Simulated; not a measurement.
# ZrGaNi2, PBE with spin-orbit coupling: a self-consistent calculation at fixed positions

Program: an electronic-structure code (development build), plane waves with its own PAW datasets. The cell is strained, with displaced atoms. It was generated, and needn't be a real material.

## Input

Lengths are in Å, energies in eV and positions fractional. Keys for the starting density, mixing and convergence are left out.

```yaml
crystal:
  lattice:
    - [-0.035479, 3.049659, 3.135203]
    - [3.108353, 0.047138, 3.052585]
    - [3.139321, 2.99801, 0.01617]
  atoms:
    - { symbol: Zr, position: [0.493718, 0.529434, 0.512645] }
    - { symbol: Ga, position: [0.068873, 0.040857, 0.946994] }
    - { symbol: Ni, position: [0.271933, 0.250126, 0.245632], spin: 2, spin_axis: [0.72319, 0.69064, 0.00373] }
    - { symbol: Ni, position: [0.735988, 0.769384, 0.672562], spin: 2, spin_axis: [0.72319, 0.69064, 0.00373] }
kpoints:
  mp_grid: { grid: [5, 5, 5], shift: [0.0, 0.0, 0.5] }
magnetization:
  noncollinear: true
  spin_orbit: true
scf:
  occupations: { method: fermi_dirac }
hamiltonian:
  pseudopotentials: { kind: paw_fr }
  xc: pbe
basis:
  ecutwfc: 420
```

## Result

- Free energy: -19649.4443 eV per cell, -4912.3611 eV per atom (its zero depends on the PAW datasets)
- Energy extrapolated to zero smearing: -19649.4005 eV per cell
- Valence electrons: 61
- k-points at the start of the run: 125
- Spin: spinor wavefunctions, with every site's spin moment under 0.01 μB

Electrons near each atom are the smooth valence density's integral over a sphere (radii in Å: Zr 1.40, Ga 1.40, Ni 1.38). The spheres may overlap, only waves up to 11 Å⁻¹ are summed, and the values aren't ionic charges.

| Atom | Electrons |
|---|---|
| Zr 1 | 10.26 |
| Ga 2 | 12.33 |
| Ni 3 | 17.84 |
| Ni 4 | 17.95 |

Long-wave Fourier components of the smooth valence density, as the integral over the cell of the density times exp(-iG·r), in electrons:

| h k l | d, Å | Re | Im |
|---|---|---|---|
| 1 0 0 | 3.615 | -1.46 | -4.41 |
| 1 1 1 | 3.562 | 10.5 | -0.47 |
| 0 0 1 | 3.533 | -4.14 | 2.11 |
| 0 1 0 | 3.487 | 4.44 | -1.33 |
| 0 1 1 | 3.141 | -11.6 | -6.32 |
| 1 1 0 | 3.084 | -14.4 | -4.42 |
| 1 0 1 | 2.999 | -10.0 | -7.08 |
| 1 0 -1 | 2.224 | 30.9 | -11.0 |
| 2 1 1 | 2.186 | 29.3 | -2.88 |
| 1 2 1 | 2.178 | 31.0 | -3.27 |
| 1 -1 0 | 2.170 | 32.8 | 0.32 |
| 1 1 2 | 2.168 | 28.5 | 6.82 |
| 0 1 -1 | 2.116 | 29.4 | -10.9 |
| 1 -1 -1 | 1.900 | 1.94 | -3.87 |

This state isn't known to be the ground state.
